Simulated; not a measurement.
# Au6P2S8, PBE: a self-consistent calculation at fixed positions

Program: an electronic-structure code (development build), plane waves with its own PAW datasets. The cell is a known structure type with other elements put in, then strained and with its atoms displaced. It was generated, and needn't be a real material.

## Input

Lengths are in Å, energies in eV and positions fractional. Keys for the starting density, mixing and convergence are left out.

```yaml
crystal:
  lattice:
    - [7.534959, 0.004852, -0.00527]
    - [0.004199, 6.540444, -0.013274]
    - [-0.004369, -0.012716, 6.255675]
  atoms:
    - { symbol: Au, position: [0.014139, 0.17255, 0.488002] }
    - { symbol: Au, position: [0.506473, 0.818653, 0.984481] }
    - { symbol: Au, position: [0.237998, 0.299371, 0.005798] }
    - { symbol: Au, position: [0.239152, 0.68575, 0.527133] }
    - { symbol: Au, position: [0.749426, 0.299283, 0.038785] }
    - { symbol: Au, position: [0.736066, 0.666503, 0.52232] }
    - { symbol: P, position: [0.040167, 0.866464, 0.977755] }
    - { symbol: P, position: [0.538618, 0.191434, 0.521907] }
    - { symbol: S, position: [0.022544, 0.818841, 0.333741] }
    - { symbol: S, position: [0.486932, 0.14691, 0.887873] }
    - { symbol: S, position: [0.994056, 0.165243, 0.921667] }
    - { symbol: S, position: [0.490224, 0.818164, 0.330232] }
    - { symbol: S, position: [0.275808, 0.350475, 0.366573] }
    - { symbol: S, position: [0.246573, 0.666589, 0.876053] }
    - { symbol: S, position: [0.746402, 0.341901, 0.372528] }
    - { symbol: S, position: [0.74191, 0.675933, 0.88554] }
kpoints:
  mp_grid: { grid: [3, 3, 3], shift: [0.5, 0.0, 0.0] }
magnetization:
  spin_polarized: false
scf:
  occupations: { method: fermi_dirac }
  lower_state_search: "off"
hamiltonian:
  pseudopotentials: { kind: paw }
  xc: pbe
basis:
  ecutwfc: 420
```

## Result

- Free energy: -87615.8230 eV per cell, -5475.9889 eV per atom (its zero depends on the PAW datasets)
- Energy extrapolated to zero smearing: -87615.7250 eV per cell
- Valence electrons: 172
- k-points at the start of the run: 14
- Spin: not polarised

Electrons near each atom are the smooth valence density's integral over a sphere (radii in Å: Au 1.40, P 1.39, S 1.32). The spheres may overlap, only waves up to 11 Å⁻¹ are summed, and the values aren't ionic charges.

| Atom | Electrons |
|---|---|
| Au 1 | 17.89 |
| Au 2 | 18.59 |
| Au 3 | 18.37 |
| Au 4 | 18.28 |
| Au 5 | 18.34 |
| Au 6 | 18.06 |
| P 7 | 4.94 |
| P 8 | 4.51 |
| S 9 | 5.56 |
| S 10 | 5.75 |
| S 11 | 6.15 |
| S 12 | 5.60 |
| S 13 | 5.51 |
| S 14 | 5.81 |
| S 15 | 6.01 |
| S 16 | 5.74 |

Long-wave Fourier components of the smooth valence density, as its integral over the cell times exp(-iG·r), in electrons:

| h k l | d, Å | Re | Im |
|---|---|---|---|
| 1 0 0 | 7.535 | -0.28 | -2.06 |
| 0 1 0 | 6.540 | -7.09 | -0.95 |
| 0 0 1 | 6.256 | 3.39 | -1.64 |
| 1 1 0 | 4.942 | 2.85 | -26.2 |
| 1 -1 0 | 4.936 | 0.71 | 21.2 |
| 1 0 -1 | 4.816 | -25.2 | 3.20 |
| 1 0 1 | 4.810 | -19.3 | -2.49 |
| 0 1 -1 | 4.530 | 16.8 | -22.4 |
| 0 1 1 | 4.512 | -3.22 | -22.3 |
| 1 1 -1 | 3.886 | -10.6 | 3.83 |
| 1 -1 1 | 3.879 | -10.0 | 5.41 |
| 1 -1 -1 | 3.871 | -8.49 | 3.44 |
| 1 1 1 | 3.871 | -13.3 | -5.06 |
| 2 0 0 | 3.768 | -22.9 | -11.6 |

This state isn't known to be the ground state.
